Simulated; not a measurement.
# Sc4As4, PBE: a self-consistent calculation at fixed positions

Program: an electronic-structure code (development build), plane waves with its own PAW datasets. The cell is strained, with displaced atoms. It was generated, and needn't be a real material.

## Input

Lengths are in Å, energies in eV and positions fractional. Keys for the starting density, mixing and convergence are left out.

```yaml
crystal:
  lattice:
    - [-5.554761, 0.028074, -0.00596]
    - [0.00596, 0.003978, 5.516614]
    - [-2.802475, 5.514606, 2.759306]
  atoms:
    - { symbol: Sc, position: [0.005192, 0.002905, 0.98626] }
    - { symbol: Sc, position: [0.502299, 0.505695, 0.999607] }
    - { symbol: Sc, position: [0.241292, 0.747497, 0.501723] }
    - { symbol: Sc, position: [0.728104, 0.25255, 0.506602] }
    - { symbol: As, position: [0.250159, 0.250708, 0.500891] }
    - { symbol: As, position: [0.751167, 0.755298, 0.502197] }
    - { symbol: As, position: [0.000982, 0.512706, 0.985937] }
    - { symbol: As, position: [0.510337, 0.010997, 0.997341] }
kpoints:
  mp_grid: { grid: [4, 4, 4], shift: [0.0, 0.0, 0.0] }
magnetization:
  spin_polarized: false
scf:
  occupations: { method: fermi_dirac }
  lower_state_search: "off"
hamiltonian:
  pseudopotentials: { kind: paw }
  xc: pbe
basis:
  ecutwfc: 420
```

## Result

- Free energy: -27978.7290 eV per cell, -3497.3411 eV per atom (its zero depends on the PAW datasets)
- Energy extrapolated to zero smearing: -27978.7127 eV per cell
- Valence electrons: 104
- k-points at the start of the run: 36
- Spin: not polarised

Electrons near each atom are the smooth valence density's integral over a sphere (radii in Å: Sc 1.40, As 1.40). The spheres may overlap, only waves up to 11 Å⁻¹ are summed, and the values aren't ionic charges.

| Atom | Electrons |
|---|---|
| Sc 1 | 9.52 |
| Sc 2 | 9.51 |
| Sc 3 | 9.53 |
| Sc 4 | 9.50 |
| As 5 | 14.27 |
| As 6 | 14.23 |
| As 7 | 14.25 |
| As 8 | 14.25 |

Long-wave Fourier components of the smooth valence density, as its integral over the cell times exp(-iG·r), in electrons:

| h k l | d, Å | Re | Im |
|---|---|---|---|
| 0 0 1 | 5.498 | -0.08 | 2.93 |
| 1 0 1 | 4.978 | 0.23 | 2.29 |
| 1 0 0 | 4.938 | -0.61 | 0.53 |
| 0 1 1 | 4.934 | 0.03 | 0.09 |
| 0 1 0 | 4.928 | 0.11 | 0.29 |
| 1 -1 0 | 3.918 | 0.12 | -2.01 |
| 1 1 1 | 3.910 | 0.09 | -0.59 |
| 1 -1 1 | 3.200 | -15.6 | -0.46 |
| 1 1 2 | 3.199 | -15.7 | 2.10 |
| 1 -1 -1 | 3.182 | -15.8 | 0.85 |
| 1 1 0 | 3.174 | -15.6 | 3.41 |
| 1 0 2 | 3.074 | -0.12 | 3.03 |
| 0 1 2 | 3.055 | -0.17 | -0.15 |
| 0 1 -1 | 3.051 | -0.13 | 0.42 |

This state isn't known to be the ground state.
